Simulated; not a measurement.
# La2Co2As2O2, r2SCAN: a self-consistent calculation at fixed positions

Program: an electronic-structure code (development build), plane waves with its own PAW datasets. The cell is a known structure type with other elements put in, at an estimated volume. It was generated, and needn't be a real material.

## Input

Lengths are in Å, energies in eV and positions fractional. Keys for the starting density, mixing and convergence are left out.

```yaml
crystal:
  lattice:
    - [3.97744, 0.0, 0.0]
    - [0.0, 3.97744, 0.0]
    - [0.0, 0.0, 8.615505]
  atoms:
    - { symbol: La, position: [0.25, 0.25, 0.14154] }
    - { symbol: La, position: [0.75, 0.75, 0.85846] }
    - { symbol: Co, position: [0.75, 0.25, 0.5] }
    - { symbol: Co, position: [0.25, 0.75, 0.5] }
    - { symbol: As, position: [0.25, 0.25, 0.6512] }
    - { symbol: As, position: [0.75, 0.75, 0.3488] }
    - { symbol: O, position: [0.75, 0.25, 0.0] }
    - { symbol: O, position: [0.25, 0.75, 0.0] }
kpoints:
  mp_grid: { grid: [5, 5, 2], shift: [0.5, 0.5, 0.5] }
magnetization:
  spin_polarized: false
scf:
  occupations: { method: fermi_dirac }
  lower_state_search: "off"
hamiltonian:
  pseudopotentials: { kind: paw }
  xc: r2scan
basis:
  ecutwfc: 500
```

## Result

- Free energy: -33669.0392 eV per cell, -4208.6299 eV per atom (its zero depends on the PAW datasets)
- Energy extrapolated to zero smearing: -33668.9580 eV per cell
- Valence electrons: 98
- k-points at the start of the run: 6
- Spin: not polarised

Electrons near each atom are the smooth valence density's integral over a sphere (radii in Å: La 1.40, Co 1.39, As 1.40, O 0.95). The spheres may overlap, only waves up to 11 Å⁻¹ are summed, and the values aren't ionic charges.

| Atom | Electrons |
|---|---|
| La 1 | 8.34 |
| La 2 | 8.34 |
| Co 3 | 16.79 |
| Co 4 | 16.79 |
| As 5 | 14.34 |
| As 6 | 14.34 |
| O 7 | 5.79 |
| O 8 | 5.79 |

Long-wave Fourier components of the smooth valence density, as its integral over the cell times exp(-iG·r), in electrons:

| h k l | d, Å | Re | Im |
|---|---|---|---|
| 0 0 1 | 8.616 | -25.5 | 0.00 |
| 0 0 2 | 4.308 | 29.3 | 0.00 |
| 0 1 1 | 3.611 | 10.1 | 0.00 |
| 0 1 -1 | 3.611 | -10.1 | 0.00 |
| 1 0 1 | 3.611 | 10.1 | 0.00 |
| 1 0 -1 | 3.611 | -10.1 | 0.00 |
| 0 1 2 | 2.922 | -26.3 | 0.00 |
| 0 1 -2 | 2.922 | 26.3 | 0.00 |
| 1 0 2 | 2.922 | -26.3 | 0.00 |
| 1 0 -2 | 2.922 | 26.3 | 0.00 |
| 0 0 3 | 2.872 | -3.58 | 0.00 |
| 1 1 0 | 2.812 | 6.69 | 0.00 |
| 1 -1 0 | 2.812 | -6.69 | 0.00 |
| 1 1 1 | 2.674 | -8.57 | 0.00 |

This state isn't known to be the ground state.
